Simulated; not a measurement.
# Si4O8, r2SCAN: a self-consistent calculation at fixed positions

Program: an electronic-structure code (development build), plane waves with its own PAW datasets. The cell matches entry 9009687 of the Crystallography Open Database, at 0.962 times its volume per atom.

## Input

Lengths are in Å, energies in eV and positions fractional. Keys for the starting density, mixing and convergence are left out.

```yaml
crystal:
  lattice:
    - [4.92281541, 0.0, 0.0]
    - [0.0, 4.92281541, 0.0]
    - [0.0, 0.0, 6.87903173]
  atoms:
    - { symbol: Si, position: [0.2949, 0.2949, 0.0] }
    - { symbol: Si, position: [0.2051, 0.7949, 0.25] }
    - { symbol: Si, position: [0.7051, 0.7051, 0.5] }
    - { symbol: Si, position: [0.7949, 0.2051, 0.75] }
    - { symbol: O, position: [0.2416, 0.0968, 0.1747] }
    - { symbol: O, position: [0.4032, 0.7416, 0.4247] }
    - { symbol: O, position: [0.7584, 0.9032, 0.6747] }
    - { symbol: O, position: [0.5968, 0.2584, 0.9247] }
    - { symbol: O, position: [0.7416, 0.4032, 0.5753] }
    - { symbol: O, position: [0.9032, 0.7584, 0.3253] }
    - { symbol: O, position: [0.2584, 0.5968, 0.0753] }
    - { symbol: O, position: [0.0968, 0.2416, 0.8253] }
kpoints:
  mp_grid: { grid: [4, 4, 3], shift: [0.0, 0.0, 0.5] }
magnetization:
  spin_polarized: false
scf:
  occupations: { method: fermi_dirac }
  lower_state_search: "off"
hamiltonian:
  pseudopotentials: { kind: paw }
  xc: r2scan
basis:
  ecutwfc: 500
```

## Result

- Free energy: -7119.8761 eV per cell, -593.3230 eV per atom (its zero depends on the PAW datasets)
- Energy extrapolated to zero smearing: -7119.8761 eV per cell
- Valence electrons: 64
- k-points at the start of the run: 12
- Spin: not polarised

Electrons near each atom are the smooth valence density's integral over a sphere (radii in Å: Si 1.40, O 0.95). The spheres may overlap, only waves up to 11 Å⁻¹ are summed, and the values aren't ionic charges.

| Atom | Electrons |
|---|---|
| Si 1 | 8.10 |
| Si 2 | 8.10 |
| Si 3 | 8.10 |
| Si 4 | 8.10 |
| O 5 | 6.09 |
| O 6 | 6.09 |
| O 7 | 6.09 |
| O 8 | 6.09 |
| O 9 | 6.09 |
| O 10 | 6.09 |
| O 11 | 6.09 |
| O 12 | 6.09 |

Long-wave Fourier components of the smooth valence density, as its integral over the cell times exp(-iG·r), in electrons:

| h k l | d, Å | Re | Im |
|---|---|---|---|
| 0 1 1 | 4.003 | 14.5 | -14.5 |
| 0 1 -1 | 4.003 | -14.5 | -14.5 |
| 1 0 1 | 4.003 | -14.5 | -14.5 |
| 1 0 -1 | 4.003 | 14.5 | -14.5 |
| 1 1 0 | 3.481 | 2.06 | 0.00 |
| 1 -1 0 | 3.481 | 2.06 | 0.00 |
| 1 1 1 | 3.106 | 0.00 | 6.86 |
| 1 1 -1 | 3.106 | 0.00 | 6.86 |
| 1 -1 1 | 3.106 | -6.86 | 0.00 |
| 1 -1 -1 | 3.106 | 6.86 | 0.00 |
| 0 1 2 | 2.820 | -9.83 | 0.00 |
| 0 1 -2 | 2.820 | -9.83 | 0.00 |
| 1 0 2 | 2.820 | -9.83 | 0.00 |
| 1 0 -2 | 2.820 | -9.83 | 0.00 |

This state isn't known to be the ground state.
